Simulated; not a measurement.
# Si3BiO6, r2SCAN: a self-consistent calculation at fixed positions

Program: an electronic-structure code (development build), plane waves with its own PAW datasets. The cell is a known structure type with other elements put in, at an estimated volume. It was generated, and needn't be a real material.

## Input

Lengths are in Å, energies in eV and positions fractional. Keys for the starting density, mixing and convergence are left out.

```yaml
crystal:
  lattice:
    - [3.859552, 2.708086, 0.0]
    - [3.859552, -2.708086, 0.0]
    - [1.900835, 0.0, -6.798853]
  atoms:
    - { symbol: Si, position: [0.709, 0.291, 0.5] }
    - { symbol: Si, position: [0.308, 0.196, 0.306] }
    - { symbol: Si, position: [0.804, 0.692, 0.694] }
    - { symbol: Bi, position: [0.0, 0.0, 0.0] }
    - { symbol: O, position: [0.395, 0.313, 0.451] }
    - { symbol: O, position: [0.687, 0.605, 0.549] }
    - { symbol: O, position: [0.498, 0.086, 0.124] }
    - { symbol: O, position: [0.914, 0.502, 0.876] }
    - { symbol: O, position: [0.793, 0.023, 0.684] }
    - { symbol: O, position: [0.977, 0.207, 0.316] }
kpoints:
  mp_grid: { grid: [4, 4, 3], shift: [0.0, 0.0, 0.5] }
magnetization:
  spin_polarized: false
scf:
  occupations: { method: fermi_dirac }
  lower_state_search: "off"
hamiltonian:
  pseudopotentials: { kind: paw }
  xc: r2scan
basis:
  ecutwfc: 500
```

## Result

- Free energy: -17738.2286 eV per cell, -1773.8229 eV per atom (its zero depends on the PAW datasets)
- Energy extrapolated to zero smearing: -17738.1751 eV per cell
- Valence electrons: 63
- k-points at the start of the run: 17
- Spin: not polarised

Electrons near each atom are the smooth valence density's integral over a sphere (radii in Å: Si 1.40, Bi 1.40, O 0.95). The spheres may overlap, only waves up to 11 Å⁻¹ are summed, and the values aren't ionic charges.

| Atom | Electrons |
|---|---|
| Si 1 | 8.00 |
| Si 2 | 8.25 |
| Si 3 | 8.25 |
| Bi 4 | 12.68 |
| O 5 | 6.18 |
| O 6 | 6.18 |
| O 7 | 5.91 |
| O 8 | 5.91 |
| O 9 | 6.09 |
| O 10 | 6.09 |

Long-wave Fourier components of the smooth valence density, as its integral over the cell times exp(-iG·r), in electrons:

| h k l | d, Å | Re | Im |
|---|---|---|---|
| 0 0 1 | 6.799 | 0.81 | 0.00 |
| 0 1 0 | 4.378 | 9.79 | -11.8 |
| 1 0 0 | 4.378 | 9.79 | 11.8 |
| 0 1 1 | 3.979 | 1.94 | -1.42 |
| 1 0 1 | 3.979 | 1.94 | 1.42 |
| 1 1 0 | 3.717 | 0.73 | 0.00 |
| 1 1 1 | 3.709 | 2.13 | 0.00 |
| 0 1 -1 | 3.441 | 21.6 | 7.73 |
| 1 0 -1 | 3.441 | 21.6 | -7.73 |
| 0 0 2 | 3.399 | 9.35 | 0.00 |
| 1 1 -1 | 2.945 | 4.15 | 0.00 |
| 1 1 2 | 2.932 | 11.1 | 0.00 |
| 0 1 2 | 2.918 | 4.64 | -7.96 |
| 1 0 2 | 2.918 | 4.64 | 7.96 |

This state isn't known to be the ground state.
